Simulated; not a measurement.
# As4Ag2Yb2, r2SCAN: a self-consistent calculation at fixed positions

Program: an electronic-structure code (development build), plane waves with its own PAW datasets. The cell is a known structure type with other elements put in, then strained and with its atoms displaced. It was generated, and needn't be a real material.

## Input

Lengths are in Å, energies in eV and positions fractional. Keys for the starting density, mixing and convergence are left out.

```yaml
crystal:
  lattice:
    - [4.116553, 0.066562, -0.101214]
    - [0.067218, 3.967181, 0.000692]
    - [-0.264916, 0.001793, 10.213567]
  atoms:
    - { symbol: As, position: [0.27664, 0.183618, 0.185059] }
    - { symbol: As, position: [0.753213, 0.800204, 0.832137] }
    - { symbol: Ag, position: [0.284496, 0.798496, 0.000736] }
    - { symbol: Ag, position: [0.643225, 0.228005, 0.961174] }
    - { symbol: Yb, position: [0.261645, 0.256717, 0.73047] }
    - { symbol: Yb, position: [0.798864, 0.774174, 0.267886] }
    - { symbol: As, position: [0.262033, 0.718783, 0.466545] }
    - { symbol: As, position: [0.721286, 0.280634, 0.508653] }
kpoints:
  mp_grid: { grid: [5, 5, 2], shift: [0.0, 0.5, 0.5] }
magnetization:
  spin_polarized: false
scf:
  occupations: { method: fermi_dirac }
  lower_state_search: standard
hamiltonian:
  pseudopotentials: { kind: paw }
  xc: r2scan
basis:
  ecutwfc: 500
```

## Result

- Free energy: -62280.8080 eV per cell, -7785.1010 eV per atom (its zero depends on the PAW datasets)
- Energy extrapolated to zero smearing: -62280.6774 eV per cell
- Valence electrons: 146
- k-points at the start of the run: 25
- Spin: not polarised

Electrons near each atom are the smooth valence density's integral over a sphere (radii in Å: As 1.40, Ag 1.40, Yb 1.40). The spheres may overlap, only waves up to 11 Å⁻¹ are summed, and the values aren't ionic charges.

| Atom | Electrons |
|---|---|
| As 1 | 14.22 |
| As 2 | 14.50 |
| Ag 3 | 18.42 |
| Ag 4 | 18.58 |
| Yb 5 | 22.04 |
| Yb 6 | 22.09 |
| As 7 | 13.99 |
| As 8 | 13.96 |

Long-wave Fourier components of the smooth valence density, as its integral over the cell times exp(-iG·r), in electrons:

| h k l | d, Å | Re | Im |
|---|---|---|---|
| 0 0 1 | 10.204 | 14.9 | 1.36 |
| 0 0 2 | 5.102 | -0.29 | 12.6 |
| 1 0 0 | 4.111 | -13.1 | -3.76 |
| 0 1 0 | 3.966 | 12.5 | -0.32 |
| 1 0 -1 | 3.882 | -19.7 | 5.29 |
| 1 0 1 | 3.748 | -0.68 | -8.87 |
| 0 1 1 | 3.698 | 37.4 | -2.36 |
| 0 1 -1 | 3.694 | -9.53 | 5.43 |
| 0 0 3 | 3.401 | -4.49 | 8.07 |
| 1 0 -2 | 3.283 | 8.65 | 0.29 |
| 0 1 2 | 3.133 | -26.9 | 2.40 |
| 0 1 -2 | 3.129 | 17.6 | 1.11 |
| 1 0 2 | 3.125 | -38.7 | -1.74 |
| 1 1 0 | 2.902 | -10.5 | 13.7 |

This state isn't known to be the ground state.
